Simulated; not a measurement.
# O5B2Ba6P2, a composed functional: a self-consistent calculation at fixed positions

Program: an electronic-structure code (development build), plane waves with its own PAW datasets. The cell is a crystal's, with a point defect. It was generated, and needn't be a real material.

## Input

Lengths are in Å, energies in eV and positions fractional. Keys for the starting density, mixing and convergence are left out.

```yaml
crystal:
  lattice:
    - [2.89969, 4.883346, 0.065899]
    - [-2.662786, 4.746569, 0.116599]
    - [-0.124454, 0.258645, 12.826262]
  atoms:
    - { symbol: O, position: [0.51025, 0.523871, 0.248194] }
    - { symbol: O, position: [0.959268, 0.519226, 0.25385] }
    - { symbol: O, position: [0.469558, 0.487082, 0.749633] }
    - { symbol: O, position: [0.523994, 0.964846, 0.246094] }
    - { symbol: O, position: [0.033551, 0.475102, 0.751239] }
    - { symbol: B, position: [0.325379, 0.339447, 0.746242] }
    - { symbol: B, position: [0.651419, 0.675468, 0.253305] }
    - { symbol: Ba, position: [0.322157, 0.349746, 0.09843] }
    - { symbol: Ba, position: [0.670878, 0.672501, 0.601114] }
    - { symbol: Ba, position: [0.317799, 0.330382, 0.402326] }
    - { symbol: Ba, position: [0.661226, 0.65764, 0.895232] }
    - { symbol: Ba, position: [0.006611, 0.970092, 0.253177] }
    - { symbol: Ba, position: [0.986126, 0.995601, 0.747902] }
    - { symbol: P, position: [0.014994, 0.998971, 0.004763] }
    - { symbol: P, position: [0.988637, 0.006015, 0.498749] }
kpoints:
  mp_grid: { grid: [4, 4, 2], shift: [0.5, 0.5, 0.0] }
magnetization:
  spin_polarized: false
scf:
  occupations: { method: fermi_dirac }
  lower_state_search: "off"
hamiltonian:
  pseudopotentials: { kind: paw }
  xc: { exchange: r2scan, correlation: pbe }
basis:
  ecutwfc: 500
```

## Result

- Free energy: -40477.9564 eV per cell, -2698.5304 eV per atom (its zero depends on the PAW datasets)
- Energy extrapolated to zero smearing: -40477.9562 eV per cell
- Valence electrons: 106
- k-points at the start of the run: 16
- Spin: not polarised

Electrons near each atom are the smooth valence density's integral over a sphere (radii in Å: O 0.95, B 1.15, Ba 1.40, P 1.39). The spheres may overlap, only waves up to 11 Å⁻¹ are summed, and the values aren't ionic charges.

| Atom | Electrons |
|---|---|
| O 1 | 5.88 |
| O 2 | 5.82 |
| O 3 | 5.88 |
| O 4 | 5.92 |
| O 5 | 5.86 |
| B 6 | 3.93 |
| B 7 | 4.75 |
| Ba 8 | 7.39 |
| Ba 9 | 7.38 |
| Ba 10 | 7.38 |
| Ba 11 | 7.38 |
| Ba 12 | 7.44 |
| Ba 13 | 7.42 |
| P 14 | 4.41 |
| P 15 | 4.43 |

Long-wave Fourier components of the smooth valence density, as its integral over the cell times exp(-iG·r), in electrons:

| h k l | d, Å | Re | Im |
|---|---|---|---|
| 0 0 1 | 12.817 | -0.47 | -5.65 |
| 0 0 2 | 6.409 | -31.1 | -0.15 |
| 1 0 0 | 4.918 | 0.73 | -0.25 |
| 1 1 0 | 4.808 | -0.65 | 0.64 |
| 0 1 0 | 4.711 | -11.2 | 2.61 |
| 1 0 1 | 4.596 | -5.95 | 3.93 |
| 1 0 -1 | 4.588 | 4.46 | -5.44 |
| 1 1 1 | 4.561 | 5.94 | 4.65 |
| 0 1 1 | 4.475 | -4.27 | -5.02 |
| 1 1 -1 | 4.444 | -3.54 | -5.42 |
| 0 1 -1 | 4.370 | 2.57 | 5.41 |
| 0 0 3 | 4.272 | 0.11 | 4.52 |
| 1 1 2 | 3.921 | 1.04 | -0.80 |
| 1 0 2 | 3.906 | 0.34 | -0.54 |

This state isn't known to be the ground state.
